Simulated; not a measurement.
# PbSb, a composed functional: a self-consistent calculation at fixed positions

Program: an electronic-structure code (development build), plane waves with its own PAW datasets. The cell is a known structure type with other elements put in, at an estimated volume, with no exact symmetry. It was generated, and needn't be a real material.

## Input

Lengths are in Å, energies in eV and positions fractional. Keys for the starting density, mixing and convergence are left out.

```yaml
crystal:
  lattice:
    - [0.01213494, 3.19573241, 3.16579254]
    - [3.22760182, -0.02260666, 3.20053413]
    - [3.21694016, 3.21981235, -0.011945]
  atoms:
    - { symbol: Pb, position: [0.004026, 0.027721, 0.96565] }
    - { symbol: Sb, position: [0.525092, 0.496797, 0.451002] }
kpoints:
  mp_grid: { grid: [5, 5, 5], shift: [0.5, 0.5, 0.0] }
magnetization:
  spin_polarized: false
scf:
  occupations: { method: methfessel_paxton, width: 0.1114 }
  lower_state_search: "off"
hamiltonian:
  pseudopotentials: { kind: paw }
  xc:
    exchange: { pbe: { weight: 1.0, kappa: 1.232, mu: 0.1912 } }
    correlation: pbesol
basis:
  ecutwfc: 420
```

## Result

- Free energy: -18356.6848 eV per cell, -9178.3424 eV per atom (its zero depends on the PAW datasets)
- Energy extrapolated to zero smearing: -18356.6856 eV per cell
- Valence electrons: 29
- k-points at the start of the run: 63
- Spin: not polarised

Electrons near each atom are the smooth valence density's integral over a sphere (radii in Å: Pb 1.40, Sb 1.40). The spheres may overlap, only waves up to 11 Å⁻¹ are summed, and the values aren't ionic charges.

| Atom | Electrons |
|---|---|
| Pb 1 | 11.96 |
| Sb 2 | 13.01 |

Long-wave Fourier components of the smooth valence density, as its integral over the cell times exp(-iG·r), in electrons:

| h k l | d, Å | Re | Im |
|---|---|---|---|
| 0 1 0 | 3.731 | -1.47 | -1.77 |
| 0 0 1 | 3.714 | -1.06 | -1.20 |
| 1 1 1 | 3.696 | -1.19 | -1.60 |
| 1 0 0 | 3.677 | -1.21 | 1.39 |
| 1 0 1 | 3.219 | 17.1 | 2.91 |
| 0 1 1 | 3.216 | 16.8 | 3.35 |
| 1 1 0 | 3.189 | 17.0 | -2.85 |
| 0 1 -1 | 2.282 | 11.4 | -3.94 |
| 1 1 2 | 2.276 | 11.1 | 4.33 |
| 1 -1 0 | 2.275 | 11.9 | -0.42 |
| 1 2 1 | 2.272 | 11.8 | 0.46 |
| 1 0 -1 | 2.256 | 11.0 | -4.25 |
| 2 1 1 | 2.249 | 11.9 | 0.04 |
| 1 -1 1 | 1.948 | -1.80 | 0.74 |

This state isn't known to be the ground state.
